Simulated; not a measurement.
# B2, r2SCAN: a self-consistent calculation at fixed positions

Program: an electronic-structure code (development build), plane waves with its own PAW datasets. The system is an isolated atom, molecule or cluster in a periodic box.

## Input

Lengths are in Å, energies in eV and positions fractional. Keys for the starting density, mixing and convergence are left out.

```yaml
crystal:
  lattice:
    - [10.58144, 0.0, 0.0]
    - [0.0, 10.58144, 0.0]
    - [0.0, 0.0, 10.58144]
  atoms:
    - { symbol: B, position: [0.5, 0.5, 0.43173789], spin: 1.0 }
    - { symbol: B, position: [0.5, 0.5, 0.56826211], spin: 1.0 }
kpoints:
  mp_grid: { grid: [1, 1, 1], shift: [0.0, 0.0, 0.0] }
magnetization:
  spin_polarized: true
scf:
  occupations: { method: fermi_dirac, width: 0.0234 }
hamiltonian:
  pseudopotentials: { kind: paw }
  xc: r2scan
basis:
  ecutwfc: 500
```

## Result

- Free energy: -304.3034 eV per cell, -152.1517 eV per atom (its zero depends on the PAW datasets)
- Energy extrapolated to zero smearing: -304.3034 eV per cell
- Valence electrons: 6
- k-points at the start of the run: 1 (the crystal's symmetry wasn't imposed)
- Spin: collinear
- Total spin moment of the cell: about 4.0 μB

Electrons near each atom are the smooth valence density's integral over a sphere (radii in Å: B 1.15). The spheres may overlap, only waves up to 11 Å⁻¹ are summed, and the values aren't ionic charges. The spin moments are the program's own, from other spheres that don't overlap.

| Atom | Electrons | Spin moment, μB |
|---|---|---|
| B 1 | 2.62 | 0.44 |
| B 2 | 2.62 | 0.44 |

Long-wave Fourier components of the smooth valence density, as its integral over the cell times exp(-iG·r), in electrons:

| h k l | d, Å | Re | Im |
|---|---|---|---|
| 0 0 1 | 10.581 | -5.07 | 0.00 |
| 0 1 0 | 10.581 | -5.58 | 0.00 |
| 1 0 0 | 10.581 | -5.58 | 0.00 |
| 0 1 1 | 7.482 | 4.72 | 0.00 |
| 0 1 -1 | 7.482 | 4.72 | 0.00 |
| 1 0 1 | 7.482 | 4.72 | 0.00 |
| 1 0 -1 | 7.482 | 4.72 | 0.00 |
| 1 1 0 | 7.482 | 5.19 | 0.00 |
| 1 -1 0 | 7.482 | 5.19 | 0.00 |
| 1 1 1 | 6.109 | -4.40 | 0.00 |
| 1 1 -1 | 6.109 | -4.40 | 0.00 |
| 1 -1 1 | 6.109 | -4.40 | 0.00 |
| 1 -1 -1 | 6.109 | -4.40 | 0.00 |
| 0 0 2 | 5.291 | 3.01 | 0.00 |

This state isn't known to be the ground state.
